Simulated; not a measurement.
# Cd2Pr2, PBE: a self-consistent calculation at fixed positions

Program: an electronic-structure code (development build), plane waves with its own PAW datasets. The cell is strained, with displaced atoms. It was generated, and needn't be a real material.

## Input

Lengths are in Å, energies in eV and positions fractional. Keys for the starting density, mixing and convergence are left out.

```yaml
crystal:
  lattice:
    - [3.658462, 0.009503, -3.798526]
    - [-0.000435, 3.652963, -0.009606]
    - [3.651478, -0.010372, 3.791776]
  atoms:
    - { symbol: Cd, position: [0.99944, 0.020846, 0.009196] }
    - { symbol: Cd, position: [0.478969, 0.975723, 0.503824] }
    - { symbol: Pr, position: [0.996104, 0.522954, 0.508804] }
    - { symbol: Pr, position: [0.514955, 0.527748, 0.00524] }
kpoints:
  mp_grid: { grid: [4, 5, 4], shift: [0.5, 0.0, 0.5] }
magnetization:
  spin_polarized: true
scf:
  occupations: { method: fermi_dirac }
hamiltonian:
  pseudopotentials: { kind: paw }
  xc: pbe
basis:
  ecutwfc: 420
```

## Result

- Free energy: -30378.7903 eV per cell, -7594.6976 eV per atom (its zero depends on the PAW datasets)
- Energy extrapolated to zero smearing: -30378.5670 eV per cell
- Valence electrons: 66
- k-points at the start of the run: 40
- Spin: collinear
- Total spin moment of the cell: about 5.4 μB

Electrons near each atom are the smooth valence density's integral over a sphere (radii in Å: Cd 1.40, Pr 1.40). The spheres may overlap, only waves up to 11 Å⁻¹ are summed, and the values aren't ionic charges. The spin moments are the program's own, from other spheres that don't overlap.

| Atom | Electrons | Spin moment, μB |
|---|---|---|
| Cd 1 | 18.91 | 0.05 |
| Cd 2 | 18.91 | 0.05 |
| Pr 3 | 10.52 | 2.30 |
| Pr 4 | 10.52 | 2.31 |

Long-wave Fourier components of the smooth valence density, as its integral over the cell times exp(-iG·r), in electrons:

| h k l | d, Å | Re | Im |
|---|---|---|---|
| 1 0 0 | 5.270 | 0.19 | -1.09 |
| 0 0 1 | 5.260 | -0.01 | -0.37 |
| 1 0 -1 | 3.795 | 15.8 | 3.22 |
| 1 0 1 | 3.655 | 15.9 | 1.95 |
| 0 1 0 | 3.653 | 15.9 | 2.61 |
| 1 1 0 | 3.007 | 0.28 | -6.32 |
| 0 1 -1 | 3.006 | 0.21 | -3.07 |
| 1 -1 0 | 2.997 | -0.06 | 1.61 |
| 0 1 1 | 2.995 | -0.12 | -4.21 |
| 1 1 -1 | 2.639 | 32.8 | 1.50 |
| 2 0 0 | 2.635 | 33.0 | 2.64 |
| 0 0 2 | 2.630 | 33.3 | -2.79 |
| 1 -1 -1 | 2.625 | 33.0 | 3.89 |
| 1 -1 1 | 2.584 | 32.8 | 1.10 |

This state isn't known to be the ground state. An open f shell has many self-consistent states, and a run often ends in a higher one.
